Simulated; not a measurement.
# Sb12Ir4, PBE: a self-consistent calculation at fixed positions

Program: an electronic-structure code (development build), plane waves with its own PAW datasets. The cell matches entry 2310426 of the Crystallography Open Database, at 0.988 times its volume per atom.

## Input

Lengths are in Å, energies in eV and positions fractional. Keys for the starting density, mixing and convergence are left out.

```yaml
crystal:
  lattice:
    - [-4.606388, 4.606388, 4.606388]
    - [4.606388, -4.606388, 4.606388]
    - [4.606388, 4.606388, -4.606388]
  atoms:
    - { symbol: Sb, position: [0.5, 0.157, 0.343] }
    - { symbol: Sb, position: [0.814, 0.157, 0.657] }
    - { symbol: Sb, position: [0.5, 0.843, 0.657] }
    - { symbol: Sb, position: [0.186, 0.843, 0.343] }
    - { symbol: Sb, position: [0.343, 0.5, 0.157] }
    - { symbol: Sb, position: [0.657, 0.814, 0.157] }
    - { symbol: Sb, position: [0.657, 0.5, 0.843] }
    - { symbol: Sb, position: [0.343, 0.186, 0.843] }
    - { symbol: Sb, position: [0.157, 0.343, 0.5] }
    - { symbol: Sb, position: [0.157, 0.657, 0.814] }
    - { symbol: Sb, position: [0.843, 0.657, 0.5] }
    - { symbol: Sb, position: [0.843, 0.343, 0.186] }
    - { symbol: Ir, position: [0.5, 0.5, 0.5] }
    - { symbol: Ir, position: [0.0, 0.0, 0.5] }
    - { symbol: Ir, position: [0.5, 0.0, 0.0] }
    - { symbol: Ir, position: [0.0, 0.5, 0.0] }
kpoints:
  mp_grid: { grid: [3, 3, 3], shift: [0.0, 0.0, 0.0] }
magnetization:
  spin_polarized: false
scf:
  occupations: { method: fermi_dirac }
  lower_state_search: "off"
hamiltonian:
  pseudopotentials: { kind: paw }
  xc: pbe
basis:
  ecutwfc: 420
```

## Result

- Free energy: -125559.7146 eV per cell, -7847.4822 eV per atom (its zero depends on the PAW datasets)
- Energy extrapolated to zero smearing: -125559.7022 eV per cell
- Valence electrons: 248
- k-points at the start of the run: 4
- Spin: not polarised

Electrons near each atom are the smooth valence density's integral over a sphere (radii in Å: Sb 1.40, Ir 1.40). The spheres may overlap, only waves up to 11 Å⁻¹ are summed, and the values aren't ionic charges.

| Atom | Electrons |
|---|---|
| Sb 1 | 13.23 |
| Sb 2 | 13.23 |
| Sb 3 | 13.23 |
| Sb 4 | 13.23 |
| Sb 5 | 13.23 |
| Sb 6 | 13.23 |
| Sb 7 | 13.23 |
| Sb 8 | 13.23 |
| Sb 9 | 13.23 |
| Sb 10 | 13.23 |
| Sb 11 | 13.23 |
| Sb 12 | 13.23 |
| Ir 13 | 16.28 |
| Ir 14 | 16.28 |
| Ir 15 | 16.28 |
| Ir 16 | 16.28 |

Long-wave Fourier components of the smooth valence density, as its integral over the cell times exp(-iG·r), in electrons:

| h k l | d, Å | Re | Im |
|---|---|---|---|
| 0 0 1 | 6.514 | -15.9 | 0.00 |
| 0 1 0 | 6.514 | -15.9 | 0.00 |
| 0 1 -1 | 6.514 | -15.9 | 0.00 |
| 1 0 0 | 6.514 | -15.9 | 0.00 |
| 1 0 -1 | 6.514 | -15.9 | 0.00 |
| 1 -1 0 | 6.514 | -15.9 | 0.00 |
| 1 1 -1 | 4.606 | -43.8 | 0.00 |
| 1 -1 1 | 4.606 | -43.8 | 0.00 |
| 1 -1 -1 | 4.606 | -43.8 | 0.00 |
| 2 -1 0 | 3.761 | -12.8 | 0.00 |
| 0 1 1 | 3.761 | -12.8 | 0.00 |
| 0 1 -2 | 3.761 | -12.8 | 0.00 |
| 0 2 -1 | 3.761 | -12.8 | 0.00 |
| 1 0 1 | 3.761 | -12.8 | 0.00 |

This state isn't known to be the ground state.
